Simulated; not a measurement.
# CrRb3F12Ge2, PBEsol: a self-consistent calculation at fixed positions

Program: an electronic-structure code (development build), plane waves with its own PAW datasets. The cell is a crystal's, with a point defect. It was generated, and needn't be a real material.

## Input

Lengths are in Å, energies in eV and positions fractional. Keys for the starting density, mixing and convergence are left out.

```yaml
crystal:
  lattice:
    - [5.712386, 0.027126, -0.05548]
    - [-2.832701, 4.967208, 0.01811]
    - [-0.091323, -0.018304, 9.374023]
  atoms:
    - { symbol: Cr, position: [0.334357, 0.663417, 0.344698] }
    - { symbol: Rb, position: [0.337483, 0.664736, 0.843558] }
    - { symbol: Rb, position: [0.672919, 0.333198, 0.151668] }
    - { symbol: Rb, position: [0.672655, 0.335181, 0.652588] }
    - { symbol: F, position: [0.14327, 0.8515, 0.107223] }
    - { symbol: F, position: [0.142741, 0.854972, 0.60792] }
    - { symbol: F, position: [0.142518, 0.294296, 0.10318] }
    - { symbol: F, position: [0.139876, 0.284865, 0.608344] }
    - { symbol: F, position: [0.716307, 0.861041, 0.108788] }
    - { symbol: F, position: [0.713476, 0.860841, 0.609881] }
    - { symbol: F, position: [0.86096, 0.148321, 0.394113] }
    - { symbol: F, position: [0.847427, 0.139156, 0.890876] }
    - { symbol: F, position: [0.292271, 0.143834, 0.394437] }
    - { symbol: F, position: [0.291127, 0.150921, 0.895998] }
    - { symbol: F, position: [0.857347, 0.719405, 0.396349] }
    - { symbol: F, position: [0.857648, 0.709707, 0.894245] }
    - { symbol: Ge, position: [0.995297, 0.003605, 0.000313] }
    - { symbol: Ge, position: [0.998418, 0.01219, 0.503202] }
kpoints:
  mp_grid: { grid: [4, 4, 2], shift: [0.0, 0.0, 0.5] }
magnetization:
  spin_polarized: false
scf:
  occupations: { method: cold, width: 0.1615 }
  lower_state_search: "off"
hamiltonian:
  pseudopotentials: { kind: paw }
  xc: pbesol
total_charge: -2
basis:
  ecutwfc: 420
```

## Result

- Free energy: -31099.9120 eV per cell, -1727.7729 eV per atom (its zero depends on the PAW datasets)
- Energy extrapolated to zero smearing: -31099.8662 eV per cell
- Valence electrons: 155
- k-points at the start of the run: 16
- Spin: not polarised

Electrons near each atom are the smooth valence density's integral over a sphere (radii in Å: Cr 1.40, Rb 1.40, F 0.96, Ge 1.40). The spheres may overlap, only waves up to 11 Å⁻¹ are summed, and the values aren't ionic charges.

| Atom | Electrons |
|---|---|
| Cr 1 | 12.87 |
| Rb 2 | 7.49 |
| Rb 3 | 7.51 |
| Rb 4 | 7.50 |
| F 5 | 6.77 |
| F 6 | 6.78 |
| F 7 | 6.79 |
| F 8 | 6.84 |
| F 9 | 6.79 |
| F 10 | 6.79 |
| F 11 | 6.82 |
| F 12 | 6.81 |
| F 13 | 6.75 |
| F 14 | 6.78 |
| F 15 | 6.77 |
| F 16 | 6.79 |
| Ge 17 | 16.39 |
| Ge 18 | 16.67 |

Long-wave Fourier components of the smooth valence density, as its integral over the cell times exp(-iG·r), in electrons:

| h k l | d, Å | Re | Im |
|---|---|---|---|
| 0 0 1 | 9.373 | -2.97 | -3.91 |
| 0 1 0 | 4.981 | 33.0 | 3.40 |
| 1 0 0 | 4.975 | 33.7 | -3.69 |
| 1 -1 0 | 4.935 | 32.8 | 7.21 |
| 0 0 2 | 4.686 | 29.4 | 4.06 |
| 1 0 -1 | 4.429 | 5.55 | 0.54 |
| 0 1 -1 | 4.405 | -2.97 | -4.85 |
| 1 -1 -1 | 4.394 | -2.70 | -5.70 |
| 0 1 1 | 4.391 | 5.15 | 0.55 |
| 1 0 1 | 4.361 | -3.02 | 5.39 |
| 1 -1 1 | 4.340 | 5.16 | -0.41 |
| 1 0 -2 | 3.444 | 23.4 | 5.92 |
| 1 -1 -2 | 3.424 | 36.0 | 0.52 |
| 0 1 -2 | 3.419 | 35.6 | -0.30 |

This state isn't known to be the ground state.
